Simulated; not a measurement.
# Ag2O4Cu3AuF5, PBE +U: a self-consistent calculation at fixed positions

Program: an electronic-structure code (development build), plane waves with its own PAW datasets. The cell is a stack of two films. It was generated, and needn't be a real material.

## Input

Lengths are in Å, energies in eV and positions fractional. Keys for the starting density, mixing and convergence are left out.

```yaml
crystal:
  lattice:
    - [3.395851, 0.016875, 0.015027]
    - [-1.550279, -5.507115, 0.030342]
    - [0.048364, -0.073162, 11.287808]
  atoms:
    - { symbol: Ag, position: [0.637888, 0.825468, 0.160763] }
    - { symbol: Ag, position: [0.20693, 0.868976, 0.407128] }
    - { symbol: O, position: [0.834043, 0.148956, 0.139348] }
    - { symbol: O, position: [0.320408, 0.217305, 0.392938] }
    - { symbol: O, position: [0.528838, 0.494981, 0.188681] }
    - { symbol: O, position: [0.042423, 0.553507, 0.448933] }
    - { symbol: Cu, position: [0.364191, 0.281226, 0.056152], spin: 1.0 }
    - { symbol: Cu, position: [0.945943, 0.348422, 0.293429], spin: 1.0 }
    - { symbol: Au, position: [0.533368, 0.680839, 0.880588] }
    - { symbol: F, position: [0.311705, 0.949376, 0.946097] }
    - { symbol: F, position: [0.767168, 0.429611, 0.797179] }
    - { symbol: F, position: [0.118809, 0.210416, 0.629245] }
    - { symbol: F, position: [0.523393, 0.859216, 0.740309] }
    - { symbol: F, position: [0.826277, 0.5656, 0.555108] }
    - { symbol: Cu, position: [0.694989, 0.216459, 0.648105], spin: 1.0 }
kpoints:
  mp_grid: { grid: [6, 4, 2], shift: [0.5, 0.5, 0.5] }
magnetization:
  spin_polarized: true
scf:
  occupations: { method: fermi_dirac }
  lower_state_search: "off"
hamiltonian:
  pseudopotentials: { kind: paw }
  xc: pbe
  hubbard:
    projectors: all-electron-ortho-atomic
    sites: [{ species: Cu, l: d, u: 5.23, j: 0.62 }]
basis:
  ecutwfc: 420
```

## Result

- Free energy: -54492.8059 eV per cell, -3632.8537 eV per atom (its zero depends on the PAW datasets)
- Energy extrapolated to zero smearing: -54492.6921 eV per cell
- Valence electrons: 173
- k-points at the start of the run: 24
- Spin: collinear
- Total spin moment of the cell: about 2.8 μB

Electrons near each atom are the smooth valence density's integral over a sphere (radii in Å: Ag 1.40, O 0.95, Cu 1.40, Au 1.40, F 0.96). The spheres may overlap, only waves up to 11 Å⁻¹ are summed, and the values aren't ionic charges. The spin moments are the program's own, from other spheres that don't overlap.

| Atom | Electrons | Spin moment, μB |
|---|---|---|
| Ag 1 | 18.74 | 0.09 |
| Ag 2 | 18.62 | 0.07 |
| O 3 | 5.71 | 0.26 |
| O 4 | 5.53 | 0.40 |
| O 5 | 5.65 | 0.24 |
| O 6 | 5.78 | 0.07 |
| Cu 7 | 18.54 | 0.34 |
| Cu 8 | 18.51 | 0.52 |
| Au 9 | 17.96 | -0.12 |
| F 10 | 6.66 | -0.01 |
| F 11 | 6.67 | 0.00 |
| F 12 | 7.12 | 0.07 |
| F 13 | 6.72 | -0.03 |
| F 14 | 6.73 | 0.04 |
| Cu 15 | 20.40 | 0.53 |

Long-wave Fourier components of the smooth valence density, as its integral over the cell times exp(-iG·r), in electrons:

| h k l | d, Å | Re | Im |
|---|---|---|---|
| 0 0 1 | 11.287 | 1.85 | -15.0 |
| 0 0 2 | 5.643 | -7.73 | -6.55 |
| 0 1 0 | 5.499 | -3.90 | -14.1 |
| 0 1 1 | 4.970 | -3.00 | 8.31 |
| 0 1 -1 | 4.918 | 2.06 | 8.44 |
| 0 1 2 | 3.965 | -27.2 | -2.60 |
| 0 1 -2 | 3.913 | 38.4 | 13.0 |
| 0 0 3 | 3.762 | 5.40 | -7.31 |
| 1 0 0 | 3.264 | -18.2 | 9.25 |
| 1 -1 0 | 3.224 | -11.6 | 3.50 |
| 1 0 1 | 3.146 | -48.0 | -16.9 |
| 1 0 -1 | 3.126 | -22.2 | 15.7 |
| 0 1 3 | 3.124 | 10.5 | -62.0 |
| 1 -1 1 | 3.103 | 38.2 | 9.28 |

This state isn't known to be the ground state.
